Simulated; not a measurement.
# Mo2O12Co2Sr4, a composed functional: a self-consistent calculation at fixed positions

Program: an electronic-structure code (development build), plane waves with its own PAW datasets. The cell is strained, with displaced atoms. It was generated, and needn't be a real material.

## Input

Lengths are in Å, energies in eV and positions fractional. Keys for the starting density, mixing and convergence are left out.

```yaml
crystal:
  lattice:
    - [-3.958236, -0.024587, 3.968763]
    - [3.97954, 0.045304, 3.990068]
    - [0.069891, 7.959669, 0.020717]
  atoms:
    - { symbol: Mo, position: [0.002241, 0.995512, 0.998367] }
    - { symbol: Mo, position: [0.499346, 0.504888, 0.495551] }
    - { symbol: O, position: [0.253742, 0.748838, 0.514335] }
    - { symbol: O, position: [0.755341, 0.245516, 0.992995] }
    - { symbol: O, position: [0.000353, 0.007091, 0.25595] }
    - { symbol: O, position: [0.482584, 0.494584, 0.748162] }
    - { symbol: O, position: [0.248859, 0.736107, 0.997199] }
    - { symbol: O, position: [0.749791, 0.252158, 0.496174] }
    - { symbol: O, position: [0.994546, 0.001911, 0.748895] }
    - { symbol: O, position: [0.492443, 0.494001, 0.263896] }
    - { symbol: O, position: [0.244558, 0.250669, 0.004901] }
    - { symbol: O, position: [0.768556, 0.766362, 0.485455] }
    - { symbol: O, position: [0.252714, 0.254001, 0.501324] }
    - { symbol: O, position: [0.750937, 0.742103, 0.000294] }
    - { symbol: Co, position: [0.998465, 0.997879, 0.505256] }
    - { symbol: Co, position: [0.494347, 0.497356, 0.000784] }
    - { symbol: Sr, position: [0.006991, 0.487135, 0.250616] }
    - { symbol: Sr, position: [0.512667, 0.005224, 0.738284] }
    - { symbol: Sr, position: [0.996885, 0.499934, 0.757616] }
    - { symbol: Sr, position: [0.505137, 0.006246, 0.244752] }
kpoints:
  mp_grid: { grid: [3, 3, 3], shift: [0.0, 0.0, 0.0] }
magnetization:
  spin_polarized: false
scf:
  occupations: { method: tetrahedron }
  lower_state_search: "off"
hamiltonian:
  pseudopotentials: { kind: paw }
  xc: { exchange: r2scan, correlation: pbesol }
basis:
  ecutwfc: 500
```

## Result

- Free energy: -41324.9597 eV per cell, -2066.2480 eV per atom (its zero depends on the PAW datasets)
- Valence electrons: 174
- k-points at the start of the run: 14
- Spin: not polarised

Electrons near each atom are the smooth valence density's integral over a sphere (radii in Å: Mo 1.40, O 0.95, Co 1.39, Sr 1.40). The spheres may overlap, only waves up to 11 Å⁻¹ are summed, and the values aren't ionic charges.

| Atom | Electrons |
|---|---|
| Mo 1 | 13.07 |
| Mo 2 | 13.28 |
| O 3 | 5.74 |
| O 4 | 5.74 |
| O 5 | 5.71 |
| O 6 | 5.72 |
| O 7 | 5.73 |
| O 8 | 5.74 |
| O 9 | 5.75 |
| O 10 | 5.79 |
| O 11 | 5.75 |
| O 12 | 5.74 |
| O 13 | 5.74 |
| O 14 | 5.73 |
| Co 15 | 17.31 |
| Co 16 | 17.03 |
| Sr 17 | 7.99 |
| Sr 18 | 7.98 |
| Sr 19 | 7.99 |
| Sr 20 | 7.98 |

Long-wave Fourier components of the smooth valence density, as the integral over the cell of the density times exp(-iG·r), in electrons:

| h k l | d, Å | Re | Im |
|---|---|---|---|
| 0 0 1 | 7.959 | -0.76 | 0.33 |
| 0 1 0 | 5.635 | -0.29 | -1.34 |
| 1 0 0 | 5.605 | 0.98 | -0.66 |
| 0 1 1 | 4.634 | -10.6 | 0.43 |
| 1 0 -1 | 4.602 | -7.90 | -1.56 |
| 0 1 -1 | 4.564 | -8.93 | -1.13 |
| 1 0 1 | 4.564 | -7.45 | 0.12 |
| 1 1 0 | 3.979 | 43.1 | 4.07 |
| 0 0 2 | 3.979 | 43.1 | 0.57 |
| 1 -1 0 | 3.968 | 43.1 | 2.65 |
| 1 -1 -1 | 3.577 | -0.83 | 1.16 |
| 1 1 1 | 3.567 | -1.70 | 1.08 |
| 1 1 -1 | 3.552 | 0.07 | -1.91 |
| 1 -1 1 | 3.527 | -0.55 | -0.84 |

This state isn't known to be the ground state. Spin polarisation was switched off, and a magnetic state may lie much lower.
